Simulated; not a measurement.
# Ru4U2Si4, PBE: a self-consistent calculation at fixed positions

Program: an electronic-structure code (development build), plane waves with its own PAW datasets. The cell matches entry 1538712 of the Crystallography Open Database, at 1.019 times its volume per atom.

## Input

Lengths are in Å, energies in eV and positions fractional. Keys for the starting density, mixing and convergence are left out.

```yaml
crystal:
  lattice:
    - [0.0, 4.15517515, 0.0]
    - [2.07758758, -2.07758758, 4.81784961]
    - [-4.15517515, 0.0, 9.63569923]
  atoms:
    - { symbol: Ru, position: [0.125, 0.25, 0.625], spin: 2.0 }
    - { symbol: Ru, position: [0.625, 0.25, 0.125], spin: 2.0 }
    - { symbol: Ru, position: [0.375, 0.75, 0.875], spin: 2.0 }
    - { symbol: Ru, position: [0.875, 0.75, 0.375], spin: 2.0 }
    - { symbol: U, position: [0.0, 0.0, 0.0], spin: -2.0 }
    - { symbol: U, position: [0.5, 0.0, 0.5], spin: -2.0 }
    - { symbol: Si, position: [0.1855, 0.371, 0.1855] }
    - { symbol: Si, position: [0.6855, 0.371, 0.6855] }
    - { symbol: Si, position: [0.3145, 0.629, 0.3145] }
    - { symbol: Si, position: [0.8145, 0.629, 0.8145] }
kpoints:
  mp_grid: { grid: [5, 5, 3], shift: [0.0, 0.0, 0.5] }
magnetization:
  spin_polarized: true
scf:
  occupations: { method: fermi_dirac, width: 0.0283 }
hamiltonian:
  pseudopotentials: { kind: paw }
  xc: pbe
basis:
  ecutwfc: 420
```

## Result

- Free energy: -54245.6735 eV per cell, -5424.5674 eV per atom (its zero depends on the PAW datasets)
- Energy extrapolated to zero smearing: -54245.6610 eV per cell
- Valence electrons: 108
- k-points at the start of the run: 24
- Spin: collinear
- Total spin moment of the cell: about -3.6 μB

Electrons near each atom are the smooth valence density's integral over a sphere (radii in Å: Ru 1.40, U 1.40, Si 1.40). The spheres may overlap, only waves up to 11 Å⁻¹ are summed, and the values aren't ionic charges. The spin moments are the program's own, from other spheres that don't overlap.

| Atom | Electrons | Spin moment, μB |
|---|---|---|
| Ru 1 | 15.50 | 0.11 |
| Ru 2 | 15.50 | 0.11 |
| Ru 3 | 15.50 | 0.11 |
| Ru 4 | 15.50 | 0.11 |
| U 5 | 10.80 | -1.85 |
| U 6 | 10.80 | -1.85 |
| Si 7 | 4.01 | 0.01 |
| Si 8 | 4.01 | 0.01 |
| Si 9 | 4.01 | 0.01 |
| Si 10 | 4.01 | 0.01 |

Long-wave Fourier components of the smooth valence density, as the integral over the cell of the density times exp(-iG·r), in electrons:

| h k l | d, Å | Re | Im |
|---|---|---|---|
| 0 1 2 | 4.818 | -33.8 | 0.00 |
| 0 0 2 | 3.816 | 10.1 | 0.00 |
| 0 1 0 | 3.816 | 10.1 | 0.00 |
| 1 0 1 | 3.816 | 10.1 | 0.00 |
| 1 -1 -1 | 3.816 | 10.1 | 0.00 |
| 1 0 -1 | 2.938 | -23.5 | 0.00 |
| 1 -1 1 | 2.938 | -23.5 | 0.00 |
| 0 1 4 | 2.541 | 9.72 | 0.00 |
| 0 2 2 | 2.541 | 9.72 | 0.00 |
| 1 1 3 | 2.541 | 9.73 | 0.00 |
| 1 -2 -3 | 2.541 | 9.73 | 0.00 |
| 1 0 3 | 2.509 | 39.4 | 0.00 |
| 1 -1 -3 | 2.509 | 39.4 | 0.00 |
| 1 1 1 | 2.509 | 39.4 | 0.00 |

This state isn't known to be the ground state. An open f shell has many self-consistent states, and a run often ends in a higher one.
